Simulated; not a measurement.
# Zn8P8Ca4, revPBE: a self-consistent calculation at fixed positions

Program: an electronic-structure code (development build), plane waves with its own PAW datasets. The cell is a slab in vacuum. It was generated, and needn't be a real material.

## Input

Lengths are in Å, energies in eV and positions fractional. Keys for the starting density, mixing and convergence are left out.

```yaml
crystal:
  lattice:
    - [4.036057, 0.0, 0.0]
    - [0.001135, -6.835111, 0.0]
    - [0.0, 0.0, 29.68965664]
  atoms:
    - { symbol: Zn, position: [0.564497, 0.64116, 0.32073239] }
    - { symbol: Zn, position: [0.112098, 0.647196, 0.4416734] }
    - { symbol: Zn, position: [0.546143, 0.631209, 0.55872417] }
    - { symbol: Zn, position: [0.085745, 0.615118, 0.67524014] }
    - { symbol: Zn, position: [0.084797, 0.356945, 0.36194027] }
    - { symbol: Zn, position: [0.61046, 0.366251, 0.47884518] }
    - { symbol: Zn, position: [0.084314, 0.369597, 0.59878168] }
    - { symbol: Zn, position: [0.552172, 0.383764, 0.71370501] }
    - { symbol: P, position: [0.589819, 0.260639, 0.32487357] }
    - { symbol: P, position: [0.067253, 0.276972, 0.44227721] }
    - { symbol: P, position: [0.607683, 0.277079, 0.55664064] }
    - { symbol: P, position: [0.093652, 0.269384, 0.68123351] }
    - { symbol: P, position: [0.058611, 0.740588, 0.35903494] }
    - { symbol: P, position: [0.575558, 0.742023, 0.48515144] }
    - { symbol: P, position: [0.097574, 0.765957, 0.60226259] }
    - { symbol: P, position: [0.595425, 0.722827, 0.71330508] }
    - { symbol: Ca, position: [0.096581, 0.004725, 0.28629499] }
    - { symbol: Ca, position: [0.575438, 0.025106, 0.40249494] }
    - { symbol: Ca, position: [0.086943, 0.996316, 0.51861647] }
    - { symbol: Ca, position: [0.593444, 0.014581, 0.63799308] }
kpoints:
  mp_grid: { grid: [5, 3, 1], shift: [0.5, 0.0, 0.0] }
magnetization:
  spin_polarized: false
scf:
  occupations: { method: fermi_dirac }
  lower_state_search: "off"
hamiltonian:
  pseudopotentials: { kind: paw }
  xc: revpbe
efield:
  axis: 3
  dipole_correction: true
basis:
  ecutwfc: 420
```

## Result

- Free energy: -39936.4722 eV per cell, -1996.8236 eV per atom (its zero depends on the PAW datasets)
- Energy extrapolated to zero smearing: -39936.3586 eV per cell
- Valence electrons: 176
- k-points at the start of the run: 8
- Spin: not polarised

Electrons near each atom are the smooth valence density's integral over a sphere (radii in Å: Zn 1.40, P 1.39, Ca 1.40). The spheres may overlap, only waves up to 11 Å⁻¹ are summed, and the values aren't ionic charges.

| Atom | Electrons |
|---|---|
| Zn 1 | 11.20 |
| Zn 2 | 11.27 |
| Zn 3 | 11.39 |
| Zn 4 | 11.49 |
| Zn 5 | 11.38 |
| Zn 6 | 11.47 |
| Zn 7 | 11.25 |
| Zn 8 | 11.38 |
| P 9 | 4.59 |
| P 10 | 4.76 |
| P 11 | 4.66 |
| P 12 | 4.65 |
| P 13 | 4.59 |
| P 14 | 4.69 |
| P 15 | 4.57 |
| P 16 | 4.40 |
| Ca 17 | 8.40 |
| Ca 18 | 8.47 |
| Ca 19 | 8.47 |
| Ca 20 | 8.46 |

Long-wave Fourier components of the smooth valence density, as its integral over the cell times exp(-iG·r), in electrons:

| h k l | d, Å | Re | Im |
|---|---|---|---|
| 0 0 1 | 29.690 | -118 | 4.71 |
| 0 0 2 | 14.845 | 10.3 | -1.23 |
| 0 0 3 | 9.897 | 38.5 | -4.41 |
| 0 0 4 | 7.422 | -10.2 | 2.22 |
| 0 1 0 | 6.835 | -28.0 | -1.44 |
| 0 1 1 | 6.661 | 20.6 | -12.5 |
| 0 1 -1 | 6.661 | 16.2 | 14.4 |
| 0 1 2 | 6.209 | 0.58 | 4.94 |
| 0 1 -2 | 6.209 | -0.49 | -4.99 |
| 0 0 5 | 5.938 | -23.7 | 4.04 |
| 0 1 3 | 5.624 | -12.9 | 9.93 |
| 0 1 -3 | 5.624 | -3.64 | -11.4 |
| 0 1 4 | 5.028 | 4.05 | -4.32 |
| 0 1 -4 | 5.028 | -1.99 | 8.87 |

This state isn't known to be the ground state.
